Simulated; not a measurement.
# Cs2GeHg6, r2SCAN: a self-consistent calculation at fixed positions

Program: an electronic-structure code (development build), plane waves with its own PAW datasets. The cell is a known structure type with other elements put in, at an estimated volume. It was generated, and needn't be a real material.

## Input

Lengths are in Å, energies in eV and positions fractional. Keys for the starting density, mixing and convergence are left out.

```yaml
crystal:
  lattice:
    - [0.0, 5.138654, 5.138654]
    - [5.138654, 0.0, 5.138654]
    - [5.138654, 5.138654, 0.0]
  atoms:
    - { symbol: Cs, position: [0.25, 0.25, 0.25] }
    - { symbol: Cs, position: [0.75, 0.75, 0.75] }
    - { symbol: Ge, position: [0.0, 0.0, 0.0] }
    - { symbol: Hg, position: [0.77, 0.23, 0.23] }
    - { symbol: Hg, position: [0.23, 0.77, 0.23] }
    - { symbol: Hg, position: [0.23, 0.77, 0.77] }
    - { symbol: Hg, position: [0.77, 0.23, 0.77] }
    - { symbol: Hg, position: [0.23, 0.23, 0.77] }
    - { symbol: Hg, position: [0.77, 0.77, 0.23] }
kpoints:
  mp_grid: { grid: [3, 3, 3], shift: [0.0, 0.0, 0.0] }
magnetization:
  spin_polarized: false
scf:
  occupations: { method: fermi_dirac }
  lower_state_search: "off"
hamiltonian:
  pseudopotentials: { kind: paw }
  xc: r2scan
basis:
  ecutwfc: 500
```

## Result

- Free energy: -98637.8765 eV per cell, -10959.7641 eV per atom (its zero depends on the PAW datasets)
- Energy extrapolated to zero smearing: -98637.7897 eV per cell
- Valence electrons: 152
- k-points at the start of the run: 4
- Spin: not polarised

Electrons near each atom are the smooth valence density's integral over a sphere (radii in Å: Cs 1.40, Ge 1.40, Hg 1.40). The spheres may overlap, only waves up to 11 Å⁻¹ are summed, and the values aren't ionic charges.

| Atom | Electrons |
|---|---|
| Cs 1 | 6.72 |
| Cs 2 | 6.72 |
| Ge 3 | 14.04 |
| Hg 4 | 18.68 |
| Hg 5 | 18.68 |
| Hg 6 | 18.68 |
| Hg 7 | 18.68 |
| Hg 8 | 18.68 |
| Hg 9 | 18.68 |

Long-wave Fourier components of the smooth valence density, as its integral over the cell times exp(-iG·r), in electrons:

| h k l | d, Å | Re | Im |
|---|---|---|---|
| 0 1 0 | 5.934 | 25.5 | 0.00 |
| 1 0 0 | 5.934 | 25.5 | 0.00 |
| 1 1 1 | 5.934 | 25.5 | 0.00 |
| 0 0 1 | 5.934 | 25.5 | 0.00 |
| 0 1 1 | 5.139 | 35.1 | 0.00 |
| 1 0 1 | 5.139 | 35.1 | 0.00 |
| 1 1 0 | 5.139 | 35.1 | 0.00 |
| 1 2 1 | 3.634 | -7.91 | 0.00 |
| 2 1 1 | 3.634 | -7.91 | 0.00 |
| 0 1 -1 | 3.634 | -7.91 | 0.00 |
| 1 0 -1 | 3.634 | -7.91 | 0.00 |
| 1 1 2 | 3.634 | -7.91 | 0.00 |
| 1 -1 0 | 3.634 | -7.91 | 0.00 |
| 0 1 2 | 3.099 | 6.86 | 0.00 |

This state isn't known to be the ground state.
